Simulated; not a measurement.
# Pb2Ir2Tb, PBE: a self-consistent calculation at fixed positions

Program: an electronic-structure code (development build), plane waves with its own PAW datasets. The cell is a known structure type with other elements put in, then strained and with its atoms displaced. It was generated, and needn't be a real material.

## Input

Lengths are in Å, energies in eV and positions fractional. Keys for the starting density, mixing and convergence are left out.

```yaml
crystal:
  lattice:
    - [0.00074, 4.548957, -0.005155]
    - [4.587483, 0.00074, -0.006733]
    - [2.302395, 2.28119, -5.631194]
  atoms:
    - { symbol: Pb, position: [0.326193, 0.367905, 0.272815] }
    - { symbol: Pb, position: [0.631948, 0.645869, 0.748303] }
    - { symbol: Ir, position: [0.766197, 0.199227, 0.48348] }
    - { symbol: Ir, position: [0.24152, 0.719271, 0.486054] }
    - { symbol: Tb, position: [0.001162, 0.963459, 0.019581] }
kpoints:
  mp_grid: { grid: [4, 4, 3], shift: [0.5, 0.5, 0.0] }
magnetization:
  spin_polarized: false
scf:
  occupations: { method: fermi_dirac }
  lower_state_search: "off"
hamiltonian:
  pseudopotentials: { kind: paw }
  xc: pbe
basis:
  ecutwfc: 420
```

## Result

- Free energy: -57620.3060 eV per cell, -11524.0612 eV per atom (its zero depends on the PAW datasets)
- Energy extrapolated to zero smearing: -57619.8344 eV per cell
- Valence electrons: 81
- k-points at the start of the run: 24
- Spin: not polarised

Electrons near each atom are the smooth valence density's integral over a sphere (radii in Å: Pb 1.40, Ir 1.40, Tb 1.40). The spheres may overlap, only waves up to 11 Å⁻¹ are summed, and the values aren't ionic charges.

| Atom | Electrons |
|---|---|
| Pb 1 | 12.56 |
| Pb 2 | 12.36 |
| Ir 3 | 16.09 |
| Ir 4 | 16.00 |
| Tb 5 | 16.75 |

Long-wave Fourier components of the smooth valence density, as its integral over the cell times exp(-iG·r), in electrons:

| h k l | d, Å | Re | Im |
|---|---|---|---|
| 0 0 1 | 5.625 | -14.8 | -4.64 |
| 0 1 1 | 4.252 | -1.58 | 2.42 |
| 0 1 0 | 4.244 | 2.78 | 4.23 |
| 1 0 1 | 4.221 | -2.89 | -3.01 |
| 1 0 0 | 4.214 | 5.06 | -1.63 |
| 1 1 1 | 3.231 | 7.78 | -5.36 |
| 1 -1 0 | 3.230 | 7.37 | 5.81 |
| 0 1 2 | 2.908 | 23.4 | -1.42 |
| 0 1 -1 | 2.899 | 21.2 | 4.05 |
| 1 0 2 | 2.897 | 22.1 | -2.66 |
| 1 0 -1 | 2.890 | 21.7 | 3.93 |
| 0 0 2 | 2.813 | 15.1 | 2.68 |
| 1 1 2 | 2.806 | 29.5 | 7.35 |
| 1 -1 -1 | 2.801 | 25.8 | -8.61 |

This state isn't known to be the ground state.
